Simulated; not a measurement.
# BeSe, PBE: a self-consistent calculation at fixed positions

Program: an electronic-structure code (development build), plane waves with its own PAW datasets. The cell matches entry 9008837 of the Crystallography Open Database, at 0.991 times its volume per atom.

## Input

Lengths are in Å, energies in eV and positions fractional. Keys for the starting density, mixing and convergence are left out.

```yaml
crystal:
  lattice:
    - [0.0, 2.527012, 2.527012]
    - [2.527012, 0.0, 2.527012]
    - [2.527012, 2.527012, 0.0]
  atoms:
    - { symbol: Be, position: [0.0, 0.0, 0.0] }
    - { symbol: Se, position: [0.25, 0.25, 0.25] }
kpoints:
  mp_grid: { grid: [6, 6, 6], shift: [0.0, 0.0, 0.0] }
magnetization:
  spin_polarized: false
scf:
  occupations: { method: fermi_dirac }
  lower_state_search: "off"
hamiltonian:
  pseudopotentials: { kind: paw }
  xc: pbe
basis:
  ecutwfc: 420
```

## Result

- Free energy: -5563.3879 eV per cell, -2781.6940 eV per atom (its zero depends on the PAW datasets)
- Energy extrapolated to zero smearing: -5563.3879 eV per cell
- Valence electrons: 18
- k-points at the start of the run: 16
- Spin: not polarised

Electrons near each atom are the smooth valence density's integral over a sphere (radii in Å: Be 1.31, Se 1.40). The spheres may overlap, only waves up to 11 Å⁻¹ are summed, and the values aren't ionic charges.

| Atom | Electrons |
|---|---|
| Be 1 | 2.31 |
| Se 2 | 15.34 |

Long-wave Fourier components of the smooth valence density, as its integral over the cell times exp(-iG·r), in electrons:

| h k l | d, Å | Re | Im |
|---|---|---|---|
| 0 0 1 | 2.918 | 0.54 | -10.7 |
| 0 1 0 | 2.918 | 0.54 | -10.7 |
| 1 0 0 | 2.918 | 0.54 | -10.7 |
| 1 1 1 | 2.918 | 0.54 | 10.7 |
| 0 1 1 | 2.527 | -9.32 | 0.00 |
| 1 0 1 | 2.527 | -9.32 | 0.00 |
| 1 1 0 | 2.527 | -9.32 | 0.00 |
| 0 1 -1 | 1.787 | 6.88 | 0.00 |
| 1 0 -1 | 1.787 | 6.88 | 0.00 |
| 1 1 2 | 1.787 | 6.88 | 0.00 |
| 1 2 1 | 1.787 | 6.88 | 0.00 |
| 1 -1 0 | 1.787 | 6.88 | 0.00 |
| 2 1 1 | 1.787 | 6.88 | 0.00 |
| 0 1 2 | 1.524 | -0.11 | 5.67 |

This state isn't known to be the ground state.
